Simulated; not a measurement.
# InAgTl2Br5, PBE with spin-orbit coupling: a self-consistent calculation at fixed positions

Program: an electronic-structure code (development build), plane waves with its own PAW datasets. The cell is a crystal's, with a point defect. It was generated, and needn't be a real material.

## Input

Lengths are in Å, energies in eV and positions fractional. Keys for the starting density, mixing and convergence are left out.

```yaml
crystal:
  lattice:
    - [0.092719, 5.279604, 5.211725]
    - [5.438451, -0.024528, 5.328972]
    - [5.573297, 5.531696, -0.159373]
  atoms:
    - { symbol: In, position: [0.987197, 0.00493, 0.017573] }
    - { symbol: Ag, position: [0.498131, 0.503774, 0.48885] }
    - { symbol: Tl, position: [0.245681, 0.253864, 0.243392] }
    - { symbol: Tl, position: [0.742645, 0.766745, 0.741243] }
    - { symbol: Br, position: [0.271486, 0.749444, 0.237227] }
    - { symbol: Br, position: [0.260066, 0.758607, 0.742856] }
    - { symbol: Br, position: [0.750867, 0.250729, 0.75744] }
    - { symbol: Br, position: [0.256594, 0.235009, 0.749611] }
    - { symbol: Br, position: [0.729623, 0.739859, 0.268254] }
kpoints:
  mp_grid: { grid: [3, 3, 3], shift: [0.5, 0.5, 0.5] }
magnetization:
  noncollinear: true
  spin_orbit: true
scf:
  occupations: { method: fermi_dirac, width: 0.0172 }
hamiltonian:
  pseudopotentials: { kind: paw_fr }
  xc: pbe
basis:
  ecutwfc: 420
```

## Result

- Free energy: -50075.0379 eV per cell, -5563.8931 eV per atom (its zero depends on the PAW datasets)
- Energy extrapolated to zero smearing: -50075.0361 eV per cell
- Valence electrons: 93
- k-points at the start of the run: 14
- Spin: spinor wavefunctions, with every site's spin moment under 0.01 μB

Electrons near each atom are the smooth valence density's integral over a sphere (radii in Å: In 1.40, Ag 1.40, Tl 1.40, Br 1.40). The spheres may overlap, only waves up to 11 Å⁻¹ are summed, and the values aren't ionic charges.

| Atom | Electrons |
|---|---|
| In 1 | 11.36 |
| Ag 2 | 18.02 |
| Tl 3 | 11.05 |
| Tl 4 | 11.06 |
| Br 5 | 6.09 |
| Br 6 | 6.07 |
| Br 7 | 6.06 |
| Br 8 | 6.08 |
| Br 9 | 6.11 |

Long-wave Fourier components of the smooth valence density, as its integral over the cell times exp(-iG·r), in electrons:

| h k l | d, Å | Re | Im |
|---|---|---|---|
| 0 0 1 | 6.455 | -6.35 | 3.58 |
| 0 1 0 | 6.247 | -4.66 | 5.88 |
| 1 1 1 | 6.204 | -6.15 | 4.16 |
| 1 0 0 | 6.066 | -8.27 | -5.08 |
| 0 1 1 | 5.456 | 22.7 | 0.08 |
| 1 0 1 | 5.409 | 11.9 | -0.37 |
| 1 1 0 | 5.345 | 11.9 | -1.78 |
| 1 1 2 | 3.924 | 36.5 | 2.03 |
| 0 1 -1 | 3.903 | 28.2 | -4.00 |
| 1 0 -1 | 3.830 | 36.2 | -0.40 |
| 1 2 1 | 3.806 | 36.3 | -2.17 |
| 1 -1 0 | 3.764 | 35.8 | 3.49 |
| 2 1 1 | 3.708 | 27.9 | 1.72 |
| 1 0 2 | 3.349 | -5.71 | 0.24 |

This state isn't known to be the ground state.
